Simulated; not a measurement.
# LiCl, PBE: a self-consistent calculation at fixed positions

Program: an electronic-structure code (development build), plane waves with its own PAW datasets. The cell matches entry 1010326 of the Crystallography Open Database, at 0.977 times its volume per atom.

## Input

Lengths are in Å, energies in eV and positions fractional. Keys for the starting density, mixing and convergence are left out.

```yaml
crystal:
  lattice:
    - [0.0, 2.55143381, 2.55143381]
    - [2.55143381, 0.0, 2.55143381]
    - [2.55143381, 2.55143381, 0.0]
  atoms:
    - { symbol: Li, position: [0.0, 0.0, 0.0] }
    - { symbol: Cl, position: [0.5, 0.5, 0.5] }
kpoints:
  mp_grid: { grid: [6, 6, 6], shift: [0.0, 0.0, 0.0] }
magnetization:
  spin_polarized: false
scf:
  occupations: { method: fermi_dirac }
  lower_state_search: "off"
hamiltonian:
  pseudopotentials: { kind: paw }
  xc: pbe
basis:
  ecutwfc: 420
```

## Result

- Free energy: -1287.8311 eV per cell, -643.9156 eV per atom (its zero depends on the PAW datasets)
- Energy extrapolated to zero smearing: -1287.8311 eV per cell
- Valence electrons: 10
- k-points at the start of the run: 16
- Spin: not polarised

Electrons near each atom are the smooth valence density's integral over a sphere (radii in Å: Li 1.40, Cl 1.28). The spheres may overlap, only waves up to 11 Å⁻¹ are summed, and the values aren't ionic charges.

| Atom | Electrons |
|---|---|
| Li 1 | 2.68 |
| Cl 2 | 6.28 |

Long-wave Fourier components of the smooth valence density, as its integral over the cell times exp(-iG·r), in electrons:

| h k l | d, Å | Re | Im |
|---|---|---|---|
| 0 0 1 | 2.946 | -1.65 | 0.00 |
| 0 1 0 | 2.946 | -1.65 | 0.00 |
| 1 0 0 | 2.946 | -1.65 | 0.00 |
| 1 1 1 | 2.946 | -1.65 | 0.00 |
| 0 1 1 | 2.551 | 4.37 | 0.00 |
| 1 0 1 | 2.551 | 4.37 | 0.00 |
| 1 1 0 | 2.551 | 4.37 | 0.00 |
| 0 1 -1 | 1.804 | 2.30 | 0.00 |
| 1 0 -1 | 1.804 | 2.30 | 0.00 |
| 1 1 2 | 1.804 | 2.30 | 0.00 |
| 1 -1 0 | 1.804 | 2.30 | 0.00 |
| 1 2 1 | 1.804 | 2.30 | 0.00 |
| 2 1 1 | 1.804 | 2.30 | 0.00 |
| 0 1 2 | 1.539 | 0.97 | 0.00 |

This state isn't known to be the ground state.
